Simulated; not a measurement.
# PLiBe4Zn, PBE: a self-consistent calculation at fixed positions

Program: an electronic-structure code (development build), plane waves with its own PAW datasets. The cell is a known structure type with other elements put in, at an estimated volume. It was generated, and needn't be a real material.

## Input

Lengths are in Å, energies in eV and positions fractional. Keys for the starting density, mixing and convergence are left out.

```yaml
crystal:
  lattice:
    - [0.0, 4.801995, 0.0]
    - [4.801995, 0.0, 0.0]
    - [2.400998, 2.400998, -3.729957]
  atoms:
    - { symbol: P, position: [0.75, 0.25, 0.5] }
    - { symbol: Li, position: [0.5, 0.5, 0.0] }
    - { symbol: Be, position: [0.412, 0.9223, 0.7304] }
    - { symbol: Be, position: [0.0777, 0.1424, 0.2696] }
    - { symbol: Be, position: [0.8576, 0.3473, 0.7304] }
    - { symbol: Be, position: [0.6527, 0.588, 0.2696] }
    - { symbol: Zn, position: [0.0, 0.0, 0.0] }
kpoints:
  mp_grid: { grid: [5, 5, 5], shift: [0.0, 0.0, 0.5] }
magnetization:
  spin_polarized: false
scf:
  occupations: { method: fermi_dirac }
  lower_state_search: "off"
hamiltonian:
  pseudopotentials: { kind: paw }
  xc: pbe
basis:
  ecutwfc: 420
```

## Result

- Free energy: -4637.1528 eV per cell, -662.4504 eV per atom (its zero depends on the PAW datasets)
- Energy extrapolated to zero smearing: -4637.1117 eV per cell
- Valence electrons: 28
- k-points at the start of the run: 21
- Spin: not polarised

Electrons near each atom are the smooth valence density's integral over a sphere (radii in Å: P 1.39, Li 1.40, Be 1.31, Zn 1.40). The spheres may overlap, only waves up to 11 Å⁻¹ are summed, and the values aren't ionic charges.

| Atom | Electrons |
|---|---|
| P 1 | 5.83 |
| Li 2 | 3.23 |
| Be 3 | 2.60 |
| Be 4 | 2.60 |
| Be 5 | 2.60 |
| Be 6 | 2.60 |
| Zn 7 | 11.92 |

Long-wave Fourier components of the smooth valence density, as its integral over the cell times exp(-iG·r), in electrons:

| h k l | d, Å | Re | Im |
|---|---|---|---|
| 0 1 0 | 4.038 | 7.63 | -3.63 |
| 1 0 0 | 4.038 | 7.63 | 3.63 |
| 0 1 1 | 4.038 | 7.63 | 3.63 |
| 1 0 1 | 4.038 | 7.63 | -3.63 |
| 0 0 1 | 3.730 | 8.45 | 0.00 |
| 1 1 1 | 3.396 | 8.33 | 0.00 |
| 1 -1 0 | 3.396 | 8.33 | 0.00 |
| 1 1 0 | 2.511 | 10.4 | -1.13 |
| 1 1 2 | 2.511 | 10.4 | 1.13 |
| 1 -1 1 | 2.511 | 10.4 | -1.13 |
| 1 -1 -1 | 2.511 | 10.4 | 1.13 |
| 0 2 1 | 2.401 | 9.15 | 0.00 |
| 2 0 1 | 2.401 | 9.15 | 0.00 |
| 0 1 2 | 2.208 | 5.29 | -0.74 |

This state isn't known to be the ground state.
